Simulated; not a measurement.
# V2Mn4O8, r2SCAN: a self-consistent calculation at fixed positions

Program: an electronic-structure code (development build), plane waves with its own PAW datasets. The cell is a known structure type with other elements put in, at an estimated volume. It was generated, and needn't be a real material.

## Input

Lengths are in Å, energies in eV and positions fractional. Keys for the starting density, mixing and convergence are left out.

```yaml
crystal:
  lattice:
    - [0.0, 5.67641314, 0.0]
    - [5.67641314, 0.0, 0.0]
    - [2.83820657, 2.83820657, -4.60099724]
  atoms:
    - { symbol: V, position: [0.0, 0.0, 0.0] }
    - { symbol: V, position: [0.75, 0.25, 0.5] }
    - { symbol: Mn, position: [0.875, 0.625, 0.75] }
    - { symbol: Mn, position: [0.375, 0.625, 0.25] }
    - { symbol: Mn, position: [0.375, 0.625, 0.75] }
    - { symbol: Mn, position: [0.375, 0.125, 0.25] }
    - { symbol: O, position: [0.624, 0.377, 0.246] }
    - { symbol: O, position: [0.127, 0.38, 0.746] }
    - { symbol: O, position: [0.13, 0.377, 0.246] }
    - { symbol: O, position: [0.127, 0.874, 0.746] }
    - { symbol: O, position: [0.126, 0.873, 0.254] }
    - { symbol: O, position: [0.623, 0.376, 0.754] }
    - { symbol: O, position: [0.62, 0.873, 0.254] }
    - { symbol: O, position: [0.623, 0.87, 0.754] }
kpoints:
  mp_grid: { grid: [4, 4, 4], shift: [0.0, 0.0, 0.0] }
magnetization:
  spin_polarized: false
scf:
  occupations: { method: fermi_dirac, width: 0.0184 }
  lower_state_search: "off"
hamiltonian:
  pseudopotentials: { kind: paw }
  xc: r2scan
basis:
  ecutwfc: 500
```

## Result

- Free energy: -25998.3808 eV per cell, -1857.0272 eV per atom (its zero depends on the PAW datasets)
- Energy extrapolated to zero smearing: -25998.3670 eV per cell
- Valence electrons: 134
- k-points at the start of the run: 13
- Spin: not polarised

Electrons near each atom are the smooth valence density's integral over a sphere (radii in Å: V 1.40, Mn 1.40, O 0.95). The spheres may overlap, only waves up to 11 Å⁻¹ are summed, and the values aren't ionic charges.

| Atom | Electrons |
|---|---|
| V 1 | 13.28 |
| V 2 | 13.28 |
| Mn 3 | 14.87 |
| Mn 4 | 14.87 |
| Mn 5 | 14.87 |
| Mn 6 | 14.87 |
| O 7 | 5.76 |
| O 8 | 5.76 |
| O 9 | 5.76 |
| O 10 | 5.76 |
| O 11 | 5.76 |
| O 12 | 5.76 |
| O 13 | 5.76 |
| O 14 | 5.76 |

Long-wave Fourier components of the smooth valence density, as its integral over the cell times exp(-iG·r), in electrons:

| h k l | d, Å | Re | Im |
|---|---|---|---|
| 0 1 0 | 4.831 | -7.96 | 7.96 |
| 0 1 1 | 4.831 | -7.96 | -7.96 |
| 1 0 0 | 4.831 | -7.96 | -7.96 |
| 1 0 1 | 4.831 | -7.96 | 7.96 |
| 1 1 0 | 3.025 | 16.5 | 0.00 |
| 1 1 2 | 3.025 | 16.5 | 0.00 |
| 1 -1 1 | 3.025 | 16.5 | 0.00 |
| 1 -1 -1 | 3.025 | 16.5 | 0.00 |
| 0 2 1 | 2.838 | 15.8 | 0.00 |
| 2 0 1 | 2.838 | 15.8 | 0.00 |
| 0 1 2 | 2.699 | 21.1 | -21.1 |
| 0 1 -1 | 2.699 | 21.1 | 21.1 |
| 1 0 2 | 2.699 | 21.1 | 21.1 |
| 1 0 -1 | 2.699 | 21.1 | -21.1 |

This state isn't known to be the ground state.
